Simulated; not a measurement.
# Mn2Ir2, PBE: a self-consistent calculation at fixed positions

Program: an electronic-structure code (development build), plane waves with its own PAW datasets. The cell is a crystal's, with a point defect. It was generated, and needn't be a real material.

## Input

Lengths are in Å, energies in eV and positions fractional. Keys for the starting density, mixing and convergence are left out.

```yaml
crystal:
  lattice:
    - [3.796239, -0.039247, -0.044701]
    - [-0.039247, 4.106971, 0.052057]
    - [-0.042243, 0.049195, 3.638187]
  atoms:
    - { symbol: Mn, position: [0.003268, 0.488162, 0.49831] }
    - { symbol: Ir, position: [0.510186, 0.999857, 0.496374] }
    - { symbol: Ir, position: [0.99755, 0.988931, 0.983806] }
    - { symbol: Mn, position: [0.500595, 0.475587, 0.988432] }
kpoints:
  mp_grid: { grid: [5, 5, 5], shift: [0.5, 0.0, 0.0] }
magnetization:
  spin_polarized: false
scf:
  occupations: { method: cold, width: 0.0465 }
  lower_state_search: "off"
hamiltonian:
  pseudopotentials: { kind: paw }
  xc: pbe
basis:
  ecutwfc: 420
```

## Result

- Free energy: -31667.6977 eV per cell, -7916.9244 eV per atom (its zero depends on the PAW datasets)
- Energy extrapolated to zero smearing: -31667.6976 eV per cell
- Valence electrons: 64
- k-points at the start of the run: 63
- Spin: not polarised

Electrons near each atom are the smooth valence density's integral over a sphere (radii in Å: Mn 1.40, Ir 1.40). The spheres may overlap, only waves up to 11 Å⁻¹ are summed, and the values aren't ionic charges.

| Atom | Electrons |
|---|---|
| Mn 1 | 14.61 |
| Ir 2 | 16.07 |
| Ir 3 | 16.06 |
| Mn 4 | 14.62 |

Long-wave Fourier components of the smooth valence density, as its integral over the cell times exp(-iG·r), in electrons:

| h k l | d, Å | Re | Im |
|---|---|---|---|
| 0 1 0 | 4.105 | 1.01 | -1.89 |
| 1 0 0 | 3.795 | 0.02 | 0.76 |
| 0 0 1 | 3.636 | -0.09 | 1.65 |
| 1 -1 0 | 2.814 | -0.07 | -0.52 |
| 1 1 0 | 2.760 | -0.11 | 2.30 |
| 0 1 1 | 2.758 | 0.08 | -0.04 |
| 0 1 -1 | 2.688 | 0.01 | -0.25 |
| 1 0 -1 | 2.656 | -1.81 | -0.48 |
| 1 0 1 | 2.596 | -1.96 | 0.09 |
| 1 -1 -1 | 2.264 | 30.2 | -4.48 |
| 1 1 1 | 2.199 | 29.2 | 3.28 |
| 1 1 -1 | 2.198 | 29.4 | 0.30 |
| 1 -1 1 | 2.189 | 29.3 | -1.33 |
| 0 2 0 | 2.053 | 26.6 | 4.27 |

This state isn't known to be the ground state.
